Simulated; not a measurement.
# Co2As2Pr, PBE: a self-consistent calculation at fixed positions

Program: an electronic-structure code (development build), plane waves with its own PAW datasets. The cell is a known structure type with other elements put in, at an estimated volume. It was generated, and needn't be a real material.

## Input

Lengths are in Å, energies in eV and positions fractional. Keys for the starting density, mixing and convergence are left out.

```yaml
crystal:
  lattice:
    - [0.0, 4.04517103, 0.0]
    - [4.04517103, 0.0, 0.0]
    - [2.02258502, 2.02258502, -4.85840094]
  atoms:
    - { symbol: Co, position: [0.75, 0.25, 0.5] }
    - { symbol: Co, position: [0.25, 0.75, 0.5] }
    - { symbol: As, position: [0.375, 0.375, 0.25] }
    - { symbol: As, position: [0.625, 0.625, 0.75] }
    - { symbol: Pr, position: [0.0, 0.0, 0.0] }
kpoints:
  mp_grid: { grid: [5, 5, 4], shift: [0.0, 0.0, 0.0] }
magnetization:
  spin_polarized: true
scf:
  occupations: { method: methfessel_paxton, width: 0.1118 }
hamiltonian:
  pseudopotentials: { kind: paw }
  xc: pbe
basis:
  ecutwfc: 420
```

## Result

- Free energy: -26902.5822 eV per cell, -5380.5164 eV per atom (its zero depends on the PAW datasets)
- Energy extrapolated to zero smearing: -26902.5840 eV per cell
- Valence electrons: 77
- k-points at the start of the run: 33
- Spin: collinear
- Total spin moment of the cell: about -0.2 μB

Electrons near each atom are the smooth valence density's integral over a sphere (radii in Å: Co 1.39, As 1.40, Pr 1.40). The spheres may overlap, only waves up to 11 Å⁻¹ are summed, and the values aren't ionic charges. The spin moments are the program's own, from other spheres that don't overlap.

| Atom | Electrons | Spin moment, μB |
|---|---|---|
| Co 1 | 16.91 | 0.96 |
| Co 2 | 16.91 | 0.96 |
| As 3 | 14.50 | 0.02 |
| As 4 | 14.50 | 0.02 |
| Pr 5 | 10.53 | -2.01 |

Long-wave Fourier components of the smooth valence density, as its integral over the cell times exp(-iG·r), in electrons:

| h k l | d, Å | Re | Im |
|---|---|---|---|
| 0 0 1 | 4.858 | -20.9 | 0.00 |
| 0 1 0 | 3.735 | -8.74 | 0.00 |
| 1 0 0 | 3.735 | -8.74 | 0.00 |
| 0 1 1 | 3.735 | -8.73 | 0.00 |
| 1 0 1 | 3.735 | -8.73 | 0.00 |
| 0 1 2 | 2.528 | 16.8 | 0.00 |
| 0 1 -1 | 2.528 | 16.8 | 0.00 |
| 1 0 2 | 2.528 | 16.8 | 0.00 |
| 1 0 -1 | 2.528 | 16.8 | 0.00 |
| 1 1 0 | 2.465 | 26.5 | 0.00 |
| 1 1 2 | 2.465 | 26.5 | 0.00 |
| 1 -1 1 | 2.465 | 26.5 | 0.00 |
| 1 -1 -1 | 2.465 | 26.5 | 0.00 |
| 0 0 2 | 2.429 | 8.79 | 0.00 |

This state isn't known to be the ground state. An open f shell has many self-consistent states, and a run often ends in a higher one.
